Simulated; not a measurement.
# Al2LuSn2, a composed functional: a self-consistent calculation at fixed positions

Program: an electronic-structure code (development build), plane waves with its own PAW datasets. The cell is a known structure type with other elements put in, then strained and with its atoms displaced. It was generated, and needn't be a real material.

## Input

Lengths are in Å, energies in eV and positions fractional. Keys for the starting density, mixing and convergence are left out.

```yaml
crystal:
  lattice:
    - [4.349182, 0.016633, 0.004303]
    - [-2.160187, 3.759493, 0.004554]
    - [0.006842, 0.012313, 6.962199]
  atoms:
    - { symbol: Al, position: [0.360785, 0.660141, 0.65431] }
    - { symbol: Al, position: [0.726004, 0.377311, 0.357756] }
    - { symbol: Lu, position: [0.015509, 0.003611, 0.992633] }
    - { symbol: Sn, position: [0.324073, 0.689352, 0.263458] }
    - { symbol: Sn, position: [0.650789, 0.323512, 0.79217] }
kpoints:
  mp_grid: { grid: [5, 5, 3], shift: [0.5, 0.5, 0.5] }
magnetization:
  spin_polarized: false
scf:
  occupations: { method: fermi_dirac }
  lower_state_search: "off"
hamiltonian:
  pseudopotentials: { kind: paw }
  xc:
    exchange: { pbe: { weight: 1.0, kappa: 1.172, mu: 0.1051 } }
    correlation: lyp
basis:
  ecutwfc: 420
```

## Result

- Free energy: -27444.3964 eV per cell, -5488.8793 eV per atom (its zero depends on the PAW datasets)
- Energy extrapolated to zero smearing: -27444.3578 eV per cell
- Valence electrons: 59
- k-points at the start of the run: 38
- Spin: not polarised

Electrons near each atom are the smooth valence density's integral over a sphere (radii in Å: Al 1.40, Lu 1.40, Sn 1.40). The spheres may overlap, only waves up to 11 Å⁻¹ are summed, and the values aren't ionic charges.

| Atom | Electrons |
|---|---|
| Al 1 | 2.08 |
| Al 2 | 2.17 |
| Lu 3 | 22.97 |
| Sn 4 | 12.64 |
| Sn 5 | 12.64 |

Long-wave Fourier components of the smooth valence density, as its integral over the cell times exp(-iG·r), in electrons:

| h k l | d, Å | Re | Im |
|---|---|---|---|
| 0 0 1 | 6.962 | 22.5 | 0.77 |
| 1 0 0 | 3.779 | 8.31 | -2.46 |
| 0 1 0 | 3.768 | 10.0 | 0.02 |
| 1 -1 0 | 3.754 | 7.30 | -2.64 |
| 0 0 2 | 3.481 | 0.90 | 8.03 |
| 1 0 1 | 3.326 | 3.50 | 0.17 |
| 0 1 1 | 3.318 | 32.9 | -2.82 |
| 1 0 -1 | 3.317 | 31.1 | 1.18 |
| 0 1 -1 | 3.309 | 2.81 | -3.63 |
| 1 -1 -1 | 3.305 | 4.55 | -6.88 |
| 1 -1 1 | 3.304 | 31.0 | -1.12 |
| 1 0 2 | 2.565 | 20.1 | -1.32 |
| 0 1 2 | 2.561 | 23.1 | -2.01 |
| 1 0 -2 | 2.556 | 23.9 | 0.84 |

This state isn't known to be the ground state.
